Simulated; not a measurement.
# Na2N4P2, r2SCAN: a self-consistent calculation at fixed positions

Program: an electronic-structure code (development build), plane waves with its own PAW datasets. The cell is strained, with displaced atoms. It was generated, and needn't be a real material.

## Input

Lengths are in Å, energies in eV and positions fractional. Keys for the starting density, mixing and convergence are left out.

```yaml
crystal:
  lattice:
    - [-2.428184, 2.406525, 3.39925]
    - [2.397633, -2.400729, 3.373344]
    - [2.431723, 2.404268, -3.395119]
  atoms:
    - { symbol: Na, position: [0.501039, 0.514369, 0.003415] }
    - { symbol: Na, position: [0.23982, 0.745138, 0.483466] }
    - { symbol: "N", position: [0.374004, 0.252498, 0.373009] }
    - { symbol: "N", position: [0.7538, 0.132321, 0.137004] }
    - { symbol: "N", position: [0.883353, 0.004094, 0.637189] }
    - { symbol: "N", position: [0.997395, 0.612473, 0.883115] }
    - { symbol: P, position: [0.012888, 0.020417, 0.026652] }
    - { symbol: P, position: [0.745842, 0.245659, 0.48916] }
kpoints:
  mp_grid: { grid: [5, 5, 5], shift: [0.0, 0.5, 0.0] }
magnetization:
  spin_polarized: false
scf:
  occupations: { method: fermi_dirac }
  lower_state_search: "off"
hamiltonian:
  pseudopotentials: { kind: paw }
  xc: r2scan
basis:
  ecutwfc: 500
```

## Result

- Free energy: -6040.2454 eV per cell, -755.0307 eV per atom (its zero depends on the PAW datasets)
- Energy extrapolated to zero smearing: -6040.2454 eV per cell
- Valence electrons: 48
- k-points at the start of the run: 63
- Spin: not polarised

Electrons near each atom are the smooth valence density's integral over a sphere (radii in Å: Na 1.40, N 1.02, P 1.39). The spheres may overlap, only waves up to 11 Å⁻¹ are summed, and the values aren't ionic charges.

| Atom | Electrons |
|---|---|
| Na 1 | 8.59 |
| Na 2 | 8.62 |
| N 3 | 5.62 |
| N 4 | 5.60 |
| N 5 | 5.47 |
| N 6 | 5.43 |
| P 7 | 8.30 |
| P 8 | 8.55 |

Long-wave Fourier components of the smooth valence density, as the integral over the cell of the density times exp(-iG·r), in electrons:

| h k l | d, Å | Re | Im |
|---|---|---|---|
| 1 0 -1 | 3.949 | -0.37 | 0.79 |
| 1 0 0 | 3.925 | -0.02 | -0.98 |
| 0 1 -1 | 3.919 | -1.50 | -0.26 |
| 0 1 0 | 3.915 | -1.34 | 0.63 |
| 0 0 1 | 3.411 | 0.19 | -1.51 |
| 1 -1 0 | 3.406 | -0.12 | 0.55 |
| 1 1 -1 | 3.386 | -0.71 | -0.56 |
| 1 -1 -1 | 2.415 | 7.95 | 0.11 |
| 2 0 -1 | 2.410 | 13.8 | -8.05 |
| 1 1 -2 | 2.409 | 12.9 | 7.24 |
| 1 -1 1 | 2.405 | 7.64 | 1.37 |
| 1 1 0 | 2.397 | 13.6 | 7.54 |
| 0 2 -1 | 2.392 | 14.0 | -10.1 |
| 1 0 -2 | 2.062 | -11.2 | -4.51 |

This state isn't known to be the ground state.
